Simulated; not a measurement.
# Si4Zr4O16, a composed functional: a self-consistent calculation at fixed positions

Program: an electronic-structure code (development build), plane waves with its own PAW datasets. The cell is strained, with displaced atoms. It was generated, and needn't be a real material.

## Input

Lengths are in Å, energies in eV and positions fractional. Keys for the starting density, mixing and convergence are left out.

```yaml
crystal:
  lattice:
    - [0.103715, 6.595723, 5.863737]
    - [3.191656, -3.230462, 2.914649]
    - [3.272473, 3.322727, -2.901963]
  atoms:
    - { symbol: Si, position: [0.188893, 0.435199, 0.556247] }
    - { symbol: Si, position: [0.687346, 0.942305, 0.071861] }
    - { symbol: Si, position: [0.307377, 0.061194, 0.928694] }
    - { symbol: Si, position: [0.809609, 0.558596, 0.442949] }
    - { symbol: Zr, position: [0.434438, 0.682293, 0.305573] }
    - { symbol: Zr, position: [0.937677, 0.182159, 0.800173] }
    - { symbol: Zr, position: [0.056578, 0.80915, 0.190143] }
    - { symbol: Zr, position: [0.558985, 0.311383, 0.679234] }
    - { symbol: O, position: [0.1328, 0.065854, 0.931139] }
    - { symbol: O, position: [0.628978, 0.558413, 0.434067] }
    - { symbol: O, position: [0.098533, 0.526414, 0.841758] }
    - { symbol: O, position: [0.60134, 0.027926, 0.332237] }
    - { symbol: O, position: [0.315882, 0.874172, 0.120629] }
    - { symbol: O, position: [0.816967, 0.368061, 0.613776] }
    - { symbol: O, position: [0.102113, 0.171422, 0.469395] }
    - { symbol: O, position: [0.595308, 0.662081, 0.965527] }
    - { symbol: O, position: [0.367588, 0.431504, 0.55671] }
    - { symbol: O, position: [0.872619, 0.943594, 0.066089] }
    - { symbol: O, position: [0.398078, 0.338081, 0.038353] }
    - { symbol: O, position: [0.903078, 0.840232, 0.537341] }
    - { symbol: O, position: [0.181701, 0.61027, 0.379772] }
    - { symbol: O, position: [0.682141, 0.119694, 0.881018] }
    - { symbol: O, position: [0.403195, 0.976061, 0.662338] }
    - { symbol: O, position: [0.902724, 0.481721, 0.174858] }
kpoints:
  mp_grid: { grid: [2, 4, 4], shift: [0.5, 0.0, 0.5] }
magnetization:
  spin_polarized: false
scf:
  occupations: { method: fermi_dirac, width: 0.0141 }
  lower_state_search: "off"
hamiltonian:
  pseudopotentials: { kind: paw }
  xc: { exchange: { pbe: 0.47, rpbe: 0.53 }, correlation: lda }
basis:
  ecutwfc: 420
```

## Result

- Free energy: -28787.7809 eV per cell, -1199.4909 eV per atom (its zero depends on the PAW datasets)
- Energy extrapolated to zero smearing: -28787.7809 eV per cell
- Valence electrons: 160
- k-points at the start of the run: 16
- Spin: not polarised

Electrons near each atom are the smooth valence density's integral over a sphere (radii in Å: Si 1.40, Zr 1.40, O 0.95). The spheres may overlap, only waves up to 11 Å⁻¹ are summed, and the values aren't ionic charges.

| Atom | Electrons |
|---|---|
| Si 1 | 8.42 |
| Si 2 | 7.94 |
| Si 3 | 7.89 |
| Si 4 | 7.88 |
| Zr 5 | 10.36 |
| Zr 6 | 10.36 |
| Zr 7 | 10.31 |
| Zr 8 | 10.32 |
| O 9 | 6.01 |
| O 10 | 5.98 |
| O 11 | 5.96 |
| O 12 | 6.06 |
| O 13 | 5.93 |
| O 14 | 5.99 |
| O 15 | 6.04 |
| O 16 | 5.96 |
| O 17 | 6.00 |
| O 18 | 5.96 |
| O 19 | 5.98 |
| O 20 | 5.99 |
| O 21 | 6.01 |
| O 22 | 5.95 |
| O 23 | 6.01 |
| O 24 | 6.01 |

Long-wave Fourier components of the smooth valence density, as the integral over the cell of the density times exp(-iG·r), in electrons:

| h k l | d, Å | Re | Im |
|---|---|---|---|
| 1 0 0 | 8.762 | 0.25 | -0.59 |
| 0 0 1 | 5.228 | -1.40 | -0.89 |
| 0 1 0 | 5.149 | -0.36 | -1.19 |
| 1 0 1 | 4.675 | -0.50 | -0.17 |
| 1 -1 0 | 4.544 | 0.81 | 0.94 |
| 2 0 0 | 4.381 | 15.8 | 0.49 |
| 0 1 -1 | 4.350 | -15.9 | 0.16 |
| 1 1 0 | 4.341 | 15.0 | 1.69 |
| 1 0 -1 | 4.325 | 14.4 | -0.91 |
| 1 -1 1 | 4.093 | 0.06 | 0.80 |
| 1 1 -1 | 3.726 | -1.19 | -0.28 |
| 2 0 1 | 3.514 | 0.51 | -0.22 |
| 2 -1 0 | 3.426 | 0.43 | -0.58 |
| 2 -1 1 | 3.286 | -42.3 | -1.53 |

This state isn't known to be the ground state.
